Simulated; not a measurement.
# Hg6Sc, PBE: a self-consistent calculation at fixed positions

Program: an electronic-structure code (development build), plane waves with its own PAW datasets. The cell is a crystal's, with a point defect. It was generated, and needn't be a real material.

## Input

Lengths are in Å, energies in eV and positions fractional. Keys for the starting density, mixing and convergence are left out.

```yaml
crystal:
  lattice:
    - [6.258478, 0.03877, 0.031878]
    - [-3.095663, 5.443726, 0.017317]
    - [0.023834, 0.028712, 4.403273]
  atoms:
    - { symbol: Hg, position: [0.839823, 0.676422, 0.253021] }
    - { symbol: Hg, position: [0.162035, 0.821435, 0.736056] }
    - { symbol: Hg, position: [0.330699, 0.159273, 0.240833] }
    - { symbol: Hg, position: [0.171048, 0.342482, 0.75334] }
    - { symbol: Hg, position: [0.820418, 0.166759, 0.258636] }
    - { symbol: Hg, position: [0.667091, 0.83743, 0.758327] }
    - { symbol: Sc, position: [0.676102, 0.349078, 0.742447] }
kpoints:
  mp_grid: { grid: [4, 4, 4], shift: [0.5, 0.0, 0.0] }
magnetization:
  spin_polarized: false
scf:
  occupations: { method: fermi_dirac }
  lower_state_search: "off"
hamiltonian:
  pseudopotentials: { kind: paw }
  xc: pbe
basis:
  ecutwfc: 420
```

## Result

- Free energy: -85016.2048 eV per cell, -12145.1721 eV per atom (its zero depends on the PAW datasets)
- Energy extrapolated to zero smearing: -85016.1333 eV per cell
- Valence electrons: 131
- k-points at the start of the run: 32
- Spin: not polarised

Electrons near each atom are the smooth valence density's integral over a sphere (radii in Å: Hg 1.40, Sc 1.40). The spheres may overlap, only waves up to 11 Å⁻¹ are summed, and the values aren't ionic charges.

| Atom | Electrons |
|---|---|
| Hg 1 | 18.76 |
| Hg 2 | 18.68 |
| Hg 3 | 18.72 |
| Hg 4 | 18.65 |
| Hg 5 | 18.74 |
| Hg 6 | 18.68 |
| Sc 7 | 9.63 |

Long-wave Fourier components of the smooth valence density, as its integral over the cell times exp(-iG·r), in electrons:

| h k l | d, Å | Re | Im |
|---|---|---|---|
| 0 1 0 | 5.463 | 11.8 | -5.50 |
| 1 0 0 | 5.459 | 12.7 | 8.20 |
| 1 -1 0 | 5.402 | 10.1 | -7.88 |
| 0 0 1 | 4.403 | -0.87 | 8.12 |
| 1 0 1 | 3.453 | 16.2 | -3.25 |
| 0 1 1 | 3.449 | -18.1 | -7.34 |
| 1 -1 1 | 3.417 | -17.1 | -2.18 |
| 1 -1 -1 | 3.408 | 21.0 | 4.39 |
| 0 1 -1 | 3.407 | 18.1 | 5.88 |
| 1 0 -1 | 3.402 | -19.2 | 2.21 |
| 1 1 0 | 3.164 | -19.5 | 3.33 |
| 1 -2 0 | 3.131 | -19.2 | -1.15 |
| 2 -1 0 | 3.129 | -19.1 | -2.35 |
| 0 2 0 | 2.731 | -36.2 | 5.65 |

This state isn't known to be the ground state.
